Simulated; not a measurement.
# MnO2H2, a composed functional: a self-consistent calculation at fixed positions

Program: an electronic-structure code (development build), plane waves with its own PAW datasets. The cell matches entry 1548809 of the Crystallography Open Database, at 0.968 times its volume per atom.

## Input

Lengths are in Å, energies in eV and positions fractional. Keys for the starting density, mixing and convergence are left out.

```yaml
crystal:
  lattice:
    - [3.21525469, 0.0, 0.0]
    - [-1.60762734, 2.7844897, 0.0]
    - [0.0, 0.0, 4.43210492]
  atoms:
    - { symbol: Mn, position: [0.0, 0.0, 0.0], spin: 4.5 }
    - { symbol: O, position: [0.3333, 0.6667, 0.226] }
    - { symbol: O, position: [0.6667, 0.3333, 0.774] }
    - { symbol: H, position: [0.3333, 0.6667, 0.446] }
    - { symbol: H, position: [0.6667, 0.3333, 0.554] }
kpoints:
  mp_grid: { grid: [6, 6, 4], shift: [0, 0, 0] }
magnetization:
  spin_polarized: true
scf:
  occupations: { method: fermi_dirac }
hamiltonian:
  pseudopotentials: { kind: paw }
  xc:
    exchange: pbe
    correlation: pbe
    exx: { coeff: 0.226, omega: 0.18 }
basis:
  ecutwfc: 420
```

## Result

- Free energy: -5065.9374 eV per cell, -1013.1875 eV per atom (its zero depends on the PAW datasets)
- Energy extrapolated to zero smearing: -5065.9374 eV per cell
- Valence electrons: 29
- k-points at the start of the run: 47
- Spin: collinear
- Total spin moment of the cell: about 5.0 μB

Electrons near each atom are the smooth valence density's integral over a sphere (radii in Å: Mn 1.40, O 0.95, H 0.66). The spheres may overlap, only waves up to 11 Å⁻¹ are summed, and the values aren't ionic charges. The spin moments are the program's own, from other spheres that don't overlap.

| Atom | Electrons | Spin moment, μB |
|---|---|---|
| Mn 1 | 14.45 | 4.19 |
| O 2 | 5.93 | 0.05 |
| O 3 | 5.93 | 0.05 |
| H 4 | 1.04 | 0.01 |
| H 5 | 1.04 | 0.01 |

Long-wave Fourier components of the smooth valence density, as its integral over the cell times exp(-iG·r), in electrons:

| h k l | d, Å | Re | Im |
|---|---|---|---|
| 0 0 1 | 4.432 | 12.6 | 0.00 |
| 1 -1 0 | 2.784 | 5.13 | 0.00 |
| 0 1 0 | 2.784 | 5.13 | 0.00 |
| 1 0 0 | 2.784 | 5.13 | 0.00 |
| 1 -1 1 | 2.358 | 15.3 | 0.00 |
| 1 -1 -1 | 2.358 | 2.02 | 0.00 |
| 0 1 1 | 2.358 | 15.3 | 0.00 |
| 0 1 -1 | 2.358 | 2.01 | 0.00 |
| 1 0 1 | 2.358 | 2.01 | 0.00 |
| 1 0 -1 | 2.358 | 15.3 | 0.00 |
| 0 0 2 | 2.216 | 2.17 | 0.00 |
| 1 -1 2 | 1.734 | 9.62 | 0.00 |
| 1 -1 -2 | 1.734 | 7.77 | 0.00 |
| 0 1 2 | 1.734 | 9.62 | 0.00 |

This state isn't known to be the ground state.
